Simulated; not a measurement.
# Au3Y3In3, a composed functional: a self-consistent calculation at fixed positions

Program: an electronic-structure code (development build), plane waves with its own PAW datasets. The cell matches entry 1510198 of the Crystallography Open Database, at 1.013 times its volume per atom.

## Input

Lengths are in Å, energies in eV and positions fractional. Keys for the starting density, mixing and convergence are left out.

```yaml
crystal:
  lattice:
    - [3.861626, 6.688531, 0.0]
    - [-3.861626, 6.688531, 0.0]
    - [0.0, 0.0, 3.923384]
  atoms:
    - { symbol: Au, position: [0.3333, 0.3334, 0.0] }
    - { symbol: Au, position: [0.6667, 0.6666, 0.0] }
    - { symbol: "Y", position: [0.585, 0.415, 0.5] }
    - { symbol: "Y", position: [0.415, 0.0, 0.5] }
    - { symbol: "Y", position: [0.0, 0.585, 0.5] }
    - { symbol: Au, position: [0.0, 0.0, 0.5] }
    - { symbol: In, position: [0.245, 0.755, 0.0] }
    - { symbol: In, position: [0.755, 0.0, 0.0] }
    - { symbol: In, position: [0.0, 0.245, 0.0] }
kpoints:
  mp_grid: { grid: [3, 3, 5], shift: [0.0, 0.0, 0.0] }
magnetization:
  spin_polarized: false
scf:
  occupations: { method: fermi_dirac }
  lower_state_search: "off"
hamiltonian:
  pseudopotentials: { kind: paw }
  xc: { exchange: r2scan, correlation: pbesol }
basis:
  ecutwfc: 500
```

## Result

- Free energy: -68001.7378 eV per cell, -7555.7486 eV per atom (its zero depends on the PAW datasets)
- Energy extrapolated to zero smearing: -68001.7095 eV per cell
- Valence electrons: 129
- k-points at the start of the run: 12
- Spin: not polarised

Electrons near each atom are the smooth valence density's integral over a sphere (radii in Å: Au 1.40, Y 1.40, In 1.40). The spheres may overlap, only waves up to 11 Å⁻¹ are summed, and the values aren't ionic charges.

| Atom | Electrons |
|---|---|
| Au 1 | 17.99 |
| Au 2 | 17.99 |
| Y 3 | 8.80 |
| Y 4 | 8.79 |
| Y 5 | 8.80 |
| Au 6 | 18.13 |
| In 7 | 11.59 |
| In 8 | 11.59 |
| In 9 | 11.59 |

Long-wave Fourier components of the smooth valence density, as its integral over the cell times exp(-iG·r), in electrons:

| h k l | d, Å | Re | Im |
|---|---|---|---|
| 0 1 0 | 6.689 | 5.51 | 0.00 |
| 1 0 0 | 6.689 | 5.53 | 0.00 |
| 1 1 0 | 6.689 | 5.53 | 0.00 |
| 0 0 1 | 3.923 | 21.7 | 0.00 |
| 1 2 0 | 3.862 | 25.5 | 5.09 |
| 1 -1 0 | 3.862 | 25.5 | 5.09 |
| 2 1 0 | 3.862 | 25.5 | -5.09 |
| 0 1 1 | 3.384 | -12.8 | 0.00 |
| 0 1 -1 | 3.384 | -12.8 | 0.00 |
| 1 0 1 | 3.384 | -12.8 | 0.00 |
| 1 0 -1 | 3.384 | -12.8 | 0.00 |
| 1 1 1 | 3.384 | -12.8 | 0.00 |
| 1 1 -1 | 3.384 | -12.8 | 0.00 |
| 0 2 0 | 3.344 | 3.11 | 0.00 |

This state isn't known to be the ground state.
